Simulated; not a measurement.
# Pd2Eu, r2SCAN: a self-consistent calculation at fixed positions

Program: an electronic-structure code (development build), plane waves with its own PAW datasets. The cell matches entry 1542018 of the Crystallography Open Database, at 1.047 times its volume per atom.

## Input

Lengths are in Å, energies in eV and positions fractional. Keys for the starting density, mixing and convergence are left out.

```yaml
crystal:
  lattice:
    - [-2.12284483, 2.12284483, 4.94636554]
    - [2.12284483, -2.12284483, 4.94636554]
    - [2.12284483, 2.12284483, -4.94636554]
  atoms:
    - { symbol: Pd, position: [0.75, 0.25, 0.5] }
    - { symbol: Pd, position: [0.25, 0.75, 0.5] }
    - { symbol: Eu, position: [0.0, 0.0, 0.0] }
kpoints:
  mp_grid: { grid: [5, 5, 6], shift: [0.0, 0.0, 0.0] }
magnetization:
  spin_polarized: true
scf:
  occupations: { method: fermi_dirac }
hamiltonian:
  pseudopotentials: { kind: paw }
  xc: r2scan
basis:
  ecutwfc: 500
```

## Result

- Free energy: -22752.1141 eV per cell, -7584.0380 eV per atom (its zero depends on the PAW datasets)
- Energy extrapolated to zero smearing: -22752.0535 eV per cell
- Valence electrons: 53
- k-points at the start of the run: 48
- Spin: collinear
- Total spin moment of the cell: about 6.9 μB

Electrons near each atom are the smooth valence density's integral over a sphere (radii in Å: Pd 1.40, Eu 1.40). The spheres may overlap, only waves up to 11 Å⁻¹ are summed, and the values aren't ionic charges. The spin moments are the program's own, from other spheres that don't overlap.

| Atom | Electrons | Spin moment, μB |
|---|---|---|
| Pd 1 | 17.09 | -0.06 |
| Pd 2 | 17.09 | -0.06 |
| Eu 3 | 14.70 | 6.82 |

Long-wave Fourier components of the smooth valence density, as its integral over the cell times exp(-iG·r), in electrons:

| h k l | d, Å | Re | Im |
|---|---|---|---|
| 1 1 -1 | 4.946 | -17.4 | 0.00 |
| 0 1 0 | 3.902 | 11.7 | 0.00 |
| 0 1 -1 | 3.902 | 11.7 | 0.00 |
| 1 0 0 | 3.902 | 11.7 | 0.00 |
| 1 0 -1 | 3.902 | 11.7 | 0.00 |
| 0 0 1 | 3.002 | -13.5 | 0.00 |
| 1 -1 0 | 3.002 | -13.6 | 0.00 |
| 1 2 -2 | 2.604 | 8.52 | 0.00 |
| 1 2 -1 | 2.604 | 8.52 | 0.00 |
| 2 1 -2 | 2.604 | 8.52 | 0.00 |
| 2 1 -1 | 2.604 | 8.52 | 0.00 |
| 0 2 -1 | 2.566 | 28.7 | 0.00 |
| 1 1 0 | 2.566 | 28.7 | 0.00 |
| 1 1 -2 | 2.566 | 28.7 | 0.00 |

This state isn't known to be the ground state.
